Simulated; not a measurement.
# O9BaTa2Bi2, PBE: a self-consistent calculation at fixed positions

Program: an electronic-structure code (development build), plane waves with its own PAW datasets. The cell is a slab in vacuum. It was generated, and needn't be a real material.

## Input

Lengths are in Å, energies in eV and positions fractional. Keys for the starting density, mixing and convergence are left out.

```yaml
crystal:
  lattice:
    - [13.452609, 0.0, 0.0]
    - [0.59024, -3.992794, 0.0]
    - [0.0, 0.0, 12.704033]
  atoms:
    - { symbol: O, position: [0.348868, 0.326477, 0.182424] }
    - { symbol: O, position: [0.717788, 0.617879, 0.313913] }
    - { symbol: Ba, position: [0.007108, 0.958076, 0.06133] }
    - { symbol: Ta, position: [0.197315, 0.40343, 0.219388] }
    - { symbol: Ta, position: [0.853481, 0.615004, 0.280695] }
    - { symbol: O, position: [0.03491, 0.472683, 0.230491] }
    - { symbol: O, position: [0.545776, 0.214885, 0.309155] }
    - { symbol: O, position: [0.524875, 0.733998, 0.165487] }
    - { symbol: O, position: [0.172615, 0.420227, 0.061029] }
    - { symbol: O, position: [0.192445, 0.950851, 0.193291] }
    - { symbol: O, position: [0.855202, 0.600521, 0.098006] }
    - { symbol: O, position: [0.881015, 0.04939, 0.242686] }
    - { symbol: Bi, position: [0.635211, 0.167014, 0.13555] }
    - { symbol: Bi, position: [0.454615, 0.749482, 0.299805] }
kpoints:
  mp_grid: { grid: [2, 5, 1], shift: [0.5, 0.5, 0.0] }
magnetization:
  spin_polarized: false
scf:
  occupations: { method: fermi_dirac }
  lower_state_search: "off"
hamiltonian:
  pseudopotentials: { kind: paw }
  xc: pbe
basis:
  ecutwfc: 420
```

## Result

- Free energy: -55710.9760 eV per cell, -3979.3554 eV per atom (its zero depends on the PAW datasets)
- Energy extrapolated to zero smearing: -55710.9110 eV per cell
- Valence electrons: 120
- k-points at the start of the run: 5
- Spin: not polarised

Electrons near each atom are the smooth valence density's integral over a sphere (radii in Å: O 0.95, Ba 1.40, Ta 1.40, Bi 1.40). The spheres may overlap, only waves up to 11 Å⁻¹ are summed, and the values aren't ionic charges.

| Atom | Electrons |
|---|---|
| O 1 | 5.48 |
| O 2 | 5.58 |
| Ba 3 | 7.31 |
| Ta 4 | 11.37 |
| Ta 5 | 11.29 |
| O 6 | 5.54 |
| O 7 | 5.48 |
| O 8 | 5.61 |
| O 9 | 5.50 |
| O 10 | 5.70 |
| O 11 | 5.44 |
| O 12 | 5.66 |
| Bi 13 | 12.39 |
| Bi 14 | 12.78 |

Long-wave Fourier components of the smooth valence density, as its integral over the cell times exp(-iG·r), in electrons:

| h k l | d, Å | Re | Im |
|---|---|---|---|
| 1 0 0 | 13.308 | -0.04 | 4.55 |
| 0 0 1 | 12.704 | 28.2 | -96.9 |
| 1 0 1 | 9.189 | 14.6 | 0.60 |
| 1 0 -1 | 9.189 | 7.02 | -8.49 |
| 2 0 0 | 6.654 | 4.86 | -3.99 |
| 0 0 2 | 6.352 | -50.5 | -27.0 |
| 2 0 1 | 5.894 | -1.44 | -13.9 |
| 2 0 -1 | 5.894 | -1.64 | -8.20 |
| 1 0 2 | 5.732 | 1.74 | -8.84 |
| 1 0 -2 | 5.732 | 14.8 | 7.86 |
| 2 0 2 | 4.595 | -14.4 | -1.98 |
| 2 0 -2 | 4.595 | 13.9 | -12.9 |
| 3 0 0 | 4.436 | -22.2 | 11.5 |
| 0 0 3 | 4.235 | -5.07 | 18.2 |

This state isn't known to be the ground state.
